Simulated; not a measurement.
# NiSn5F6Tl4, a composed functional: a self-consistent calculation at fixed positions

Program: an electronic-structure code (development build), plane waves with its own PAW datasets. The cell is a stack of two films. It was generated, and needn't be a real material.

## Input

Lengths are in Å, energies in eV and positions fractional. Keys for the starting density, mixing and convergence are left out.

```yaml
crystal:
  lattice:
    - [5.165987, -0.020775, 0.022215]
    - [-0.020157, 4.998906, 0.017068]
    - [0.053888, 0.042675, 12.350676]
  atoms:
    - { symbol: Ni, position: [0.203657, 0.23088, 0.201643] }
    - { symbol: Sn, position: [0.698484, 0.732379, 0.202275] }
    - { symbol: F, position: [0.03374, 0.618289, 0.148093] }
    - { symbol: F, position: [0.851828, 0.045391, 0.267379] }
    - { symbol: F, position: [0.20387, 0.032459, 0.031382] }
    - { symbol: F, position: [0.369087, 0.842068, 0.252733] }
    - { symbol: F, position: [0.559297, 0.428943, 0.136481] }
    - { symbol: F, position: [0.657152, 0.933542, 0.069022] }
    - { symbol: Tl, position: [0.215047, 0.239011, 0.574384] }
    - { symbol: Tl, position: [0.215049, 0.247332, 0.902953] }
    - { symbol: Sn, position: [0.71487, 0.240126, 0.410152] }
    - { symbol: Sn, position: [0.709963, 0.238936, 0.73993] }
    - { symbol: Sn, position: [0.208115, 0.739408, 0.404951] }
    - { symbol: Sn, position: [0.209113, 0.73741, 0.736755] }
    - { symbol: Tl, position: [0.715995, 0.734973, 0.573936] }
    - { symbol: Tl, position: [0.709181, 0.746613, 0.905281] }
kpoints:
  mp_grid: { grid: [4, 4, 2], shift: [0.5, 0.5, 0.5] }
magnetization:
  spin_polarized: false
scf:
  occupations: { method: fermi_dirac }
  lower_state_search: "off"
hamiltonian:
  pseudopotentials: { kind: paw }
  xc: { exchange: r2scan, correlation: pbe }
basis:
  ecutwfc: 500
```

## Result

- Free energy: -86716.3541 eV per cell, -5419.7721 eV per atom (its zero depends on the PAW datasets)
- Energy extrapolated to zero smearing: -86716.2277 eV per cell
- Valence electrons: 182
- k-points at the start of the run: 16
- Spin: not polarised

Electrons near each atom are the smooth valence density's integral over a sphere (radii in Å: Ni 1.38, Sn 1.40, F 0.96, Tl 1.40). The spheres may overlap, only waves up to 11 Å⁻¹ are summed, and the values aren't ionic charges.

| Atom | Electrons |
|---|---|
| Ni 1 | 17.02 |
| Sn 2 | 13.20 |
| F 3 | 6.78 |
| F 4 | 6.84 |
| F 5 | 6.80 |
| F 6 | 6.87 |
| F 7 | 6.81 |
| F 8 | 6.81 |
| Tl 9 | 11.30 |
| Tl 10 | 11.49 |
| Sn 11 | 12.11 |
| Sn 12 | 12.12 |
| Sn 13 | 12.10 |
| Sn 14 | 12.11 |
| Tl 15 | 11.30 |
| Tl 16 | 11.25 |

Long-wave Fourier components of the smooth valence density, as its integral over the cell times exp(-iG·r), in electrons:

| h k l | d, Å | Re | Im |
|---|---|---|---|
| 0 0 1 | 12.350 | 3.90 | -21.0 |
| 0 0 2 | 6.175 | -22.1 | -13.8 |
| 1 0 0 | 5.166 | -0.60 | -4.26 |
| 0 1 0 | 4.999 | 11.3 | 1.32 |
| 1 0 1 | 4.780 | -4.98 | -2.93 |
| 1 0 -1 | 4.751 | 0.48 | -2.25 |
| 0 1 1 | 4.645 | 5.90 | -5.29 |
| 0 1 -1 | 4.622 | 3.33 | 6.24 |
| 0 0 3 | 4.117 | -21.4 | 8.04 |
| 1 0 2 | 3.979 | -3.47 | 4.34 |
| 1 0 -2 | 3.945 | -0.57 | 0.97 |
| 0 1 2 | 3.898 | 1.84 | 4.47 |
| 0 1 -2 | 3.872 | 1.74 | -3.63 |
| 1 -1 0 | 3.607 | 16.0 | 3.20 |

This state isn't known to be the ground state.
